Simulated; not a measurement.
# TaSe2Pb, a composed functional: a self-consistent calculation at fixed positions

Program: an electronic-structure code (development build), plane waves with its own PAW datasets. The cell is strained, with displaced atoms. It was generated, and needn't be a real material.

## Input

Lengths are in Å, energies in eV and positions fractional. Keys for the starting density, mixing and convergence are left out.

```yaml
crystal:
  lattice:
    - [3.435846, 0.010274, -0.033206]
    - [-1.709025, 3.050243, 0.052236]
    - [-0.090255, 0.111832, 9.634437]
  atoms:
    - { symbol: Ta, position: [0.345469, 0.689541, 0.530232] }
    - { symbol: Se, position: [0.959899, 0.974801, 0.313916] }
    - { symbol: Se, position: [0.015173, 0.004802, 0.701709] }
    - { symbol: Pb, position: [0.977607, 0.969344, 0.997471] }
kpoints:
  mp_grid: { grid: [4, 4, 1], shift: [0, 0, 0] }
magnetization:
  spin_polarized: false
scf:
  occupations: { method: gaussian, width: 0.0644 }
hamiltonian:
  pseudopotentials: { kind: paw }
  xc: { exchange: pbesol, correlation: pbesol, exx: { coeff: 0.439 } }
basis:
  ecutwfc: 420
```

## Result

The hybrid ran on the mesh above. Its free energy and density were then corrected to a 6×6×2 mesh, by adding the change that a PBEsol run showed between the two meshes.

- Free energy: -32594.8263 eV per cell, -8148.7066 eV per atom (its zero depends on the PAW datasets)
- Valence electrons: 59
- k-points at the start of the run: 10
- Spin: not polarised

Electrons near each atom are the smooth valence density's integral over a sphere (radii in Å: Ta 1.40, Se 1.40, Pb 1.40). The spheres may overlap, only waves up to 11 Å⁻¹ are summed, and the values aren't ionic charges.

| Atom | Electrons |
|---|---|
| Ta 1 | 10.88 |
| Se 2 | 14.92 |
| Se 3 | 15.24 |
| Pb 4 | 11.89 |

Long-wave Fourier components of the smooth valence density, as the integral over the cell of the density times exp(-iG·r), in electrons:

| h k l | d, Å | Re | Im |
|---|---|---|---|
| 0 0 1 | 9.631 | -9.40 | 2.95 |
| 0 0 2 | 4.816 | -1.11 | -1.16 |
| 0 0 3 | 3.210 | 21.9 | 1.25 |
| 0 1 0 | 3.055 | 26.8 | 8.91 |
| 1 0 0 | 3.002 | 25.1 | -2.55 |
| 1 -1 0 | 2.986 | 25.4 | 5.18 |
| 0 1 1 | 2.932 | 2.78 | -4.64 |
| 0 1 -1 | 2.892 | 1.27 | -4.93 |
| 1 -1 -1 | 2.875 | 2.58 | -5.31 |
| 1 0 -1 | 2.871 | -1.06 | 5.01 |
| 1 0 1 | 2.862 | 7.56 | 5.20 |
| 1 -1 1 | 2.830 | 3.67 | -5.44 |
| 0 1 2 | 2.607 | -9.88 | 7.27 |
| 1 -1 -2 | 2.571 | -11.8 | 0.80 |

This state isn't known to be the ground state.
